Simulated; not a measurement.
# Fe2Cr4O8, PBEsol: a self-consistent calculation at fixed positions

Program: an electronic-structure code (development build), plane waves with its own PAW datasets. The cell is strained, with displaced atoms. It was generated, and needn't be a real material.

## Input

Lengths are in Å, energies in eV and positions fractional. Keys for the starting density, mixing and convergence are left out.

```yaml
crystal:
  lattice:
    - [2.920598, 0.038283, 0.013622]
    - [1.397118, -4.915222, 0.045293]
    - [-0.04606, 0.078843, -9.891322]
  atoms:
    - { symbol: Fe, position: [0.137171, 0.810087, 0.746855] }
    - { symbol: Fe, position: [0.872705, 0.224924, 0.259522] }
    - { symbol: Cr, position: [0.337107, 0.278639, 0.917638] }
    - { symbol: Cr, position: [0.650578, 0.743362, 0.425127] }
    - { symbol: Cr, position: [0.677118, 0.730686, 0.075292] }
    - { symbol: Cr, position: [0.339414, 0.283647, 0.567395] }
    - { symbol: O, position: [0.004704, 0.993591, 0.000951] }
    - { symbol: O, position: [0.022353, 0.985039, 0.496626] }
    - { symbol: O, position: [0.50284, 0.027716, 0.757813] }
    - { symbol: O, position: [0.524931, 0.958463, 0.252783] }
    - { symbol: O, position: [0.280544, 0.465145, 0.383172] }
    - { symbol: O, position: [0.75678, 0.513787, 0.903759] }
    - { symbol: O, position: [0.718584, 0.542461, 0.617464] }
    - { symbol: O, position: [0.282952, 0.485172, 0.109026] }
kpoints:
  mp_grid: { grid: [6, 4, 2], shift: [0.0, 0.5, 0.0] }
magnetization:
  spin_polarized: false
scf:
  occupations: { method: gaussian, width: 0.0747 }
  lower_state_search: "off"
hamiltonian:
  pseudopotentials: { kind: paw }
  xc: pbesol
basis:
  ecutwfc: 420
```

## Result

- Free energy: -26774.0281 eV per cell, -1912.4306 eV per atom (its zero depends on the PAW datasets)
- Energy extrapolated to zero smearing: -26773.9801 eV per cell
- Valence electrons: 136
- k-points at the start of the run: 24
- Spin: not polarised

Electrons near each atom are the smooth valence density's integral over a sphere (radii in Å: Fe 1.40, Cr 1.40, O 0.95). The spheres may overlap, only waves up to 11 Å⁻¹ are summed, and the values aren't ionic charges.

| Atom | Electrons |
|---|---|
| Fe 1 | 16.13 |
| Fe 2 | 15.62 |
| Cr 3 | 14.08 |
| Cr 4 | 13.84 |
| Cr 5 | 14.03 |
| Cr 6 | 13.61 |
| O 7 | 5.59 |
| O 8 | 5.63 |
| O 9 | 5.74 |
| O 10 | 5.65 |
| O 11 | 5.63 |
| O 12 | 5.72 |
| O 13 | 5.62 |
| O 14 | 5.65 |

Long-wave Fourier components of the smooth valence density, as its integral over the cell times exp(-iG·r), in electrons:

| h k l | d, Å | Re | Im |
|---|---|---|---|
| 0 0 1 | 9.890 | -0.95 | -0.56 |
| 0 0 2 | 4.945 | 4.02 | 2.98 |
| 0 1 0 | 4.933 | 0.90 | 0.94 |
| 0 1 -1 | 4.442 | 4.22 | -1.65 |
| 0 1 1 | 4.386 | -6.64 | 2.32 |
| 0 1 -2 | 3.521 | -17.7 | -0.56 |
| 0 1 2 | 3.465 | -8.56 | 2.82 |
| 0 0 3 | 3.297 | 1.83 | -0.32 |
| 1 0 0 | 2.820 | -5.98 | -0.31 |
| 1 1 0 | 2.780 | -8.30 | -0.76 |
| 0 1 -3 | 2.761 | -51.8 | 6.10 |
| 0 1 3 | 2.721 | 48.8 | -3.74 |
| 1 0 -1 | 2.715 | -18.1 | 1.43 |
| 1 0 1 | 2.708 | 20.9 | 1.24 |

This state isn't known to be the ground state.
